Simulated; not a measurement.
# AuNiSb, a composed functional: a self-consistent calculation at fixed positions

Program: an electronic-structure code (development build), plane waves with its own PAW datasets. The cell is a known structure type with other elements put in, then strained and with its atoms displaced. It was generated, and needn't be a real material.

## Input

Lengths are in Å, energies in eV and positions fractional. Keys for the starting density, mixing and convergence are left out.

```yaml
crystal:
  lattice:
    - [0.05205, 2.9089, 3.072404]
    - [2.836955, -0.047801, 3.172255]
    - [2.929617, 3.101413, -0.140463]
  atoms:
    - { symbol: Au, position: [0.442388, 0.509192, 0.509172], spin: 0.0 }
    - { symbol: Ni, position: [0.196757, 0.317283, 0.257579], spin: 2.0 }
    - { symbol: Sb, position: [0.963785, 0.001467, 0.002056], spin: 0.0 }
kpoints:
  mp_grid: { grid: [5, 5, 5], shift: [0, 0, 0] }
magnetization:
  spin_polarized: true
scf:
  occupations: { method: fermi_dirac }
hamiltonian:
  pseudopotentials: { kind: paw }
  xc: { preset: r2scan0, exx: 0.214 }
basis:
  ecutwfc: 500
```

## Result

- Free energy: -25502.4216 eV per cell, -8500.8072 eV per atom (its zero depends on the PAW datasets)
- Energy extrapolated to zero smearing: -25502.4151 eV per cell
- Valence electrons: 52
- k-points at the start of the run: 63
- Spin: collinear
- Total spin moment of the cell: about 0.9 μB

Electrons near each atom are the smooth valence density's integral over a sphere (radii in Å: Au 1.40, Ni 1.38, Sb 1.40). The spheres may overlap, only waves up to 11 Å⁻¹ are summed, and the values aren't ionic charges. The spin moments are the program's own, from other spheres that don't overlap.

| Atom | Electrons | Spin moment, μB |
|---|---|---|
| Au 1 | 18.02 | 0.03 |
| Ni 2 | 17.88 | 0.86 |
| Sb 3 | 13.19 | -0.01 |

Long-wave Fourier components of the smooth valence density, as its integral over the cell times exp(-iG·r), in electrons:

| h k l | d, Å | Re | Im |
|---|---|---|---|
| 0 0 1 | 3.643 | -4.04 | -14.1 |
| 0 1 0 | 3.489 | -9.25 | -12.6 |
| 1 1 1 | 3.440 | -1.09 | 13.1 |
| 1 0 0 | 3.353 | 2.07 | -15.9 |
| 1 1 0 | 3.185 | 6.85 | 6.98 |
| 1 0 1 | 3.020 | 6.83 | 1.57 |
| 0 1 1 | 2.855 | 7.78 | 4.57 |
| 0 1 -1 | 2.280 | 26.2 | -4.26 |
| 1 0 -1 | 2.137 | 23.6 | 8.81 |
| 1 1 2 | 2.127 | 24.7 | 0.66 |
| 1 2 1 | 2.115 | 23.0 | -3.19 |
| 2 1 1 | 2.112 | 22.8 | 9.19 |
| 1 -1 0 | 2.026 | 20.0 | 11.6 |
| 1 1 -1 | 1.949 | -1.25 | -11.3 |

This state isn't known to be the ground state.
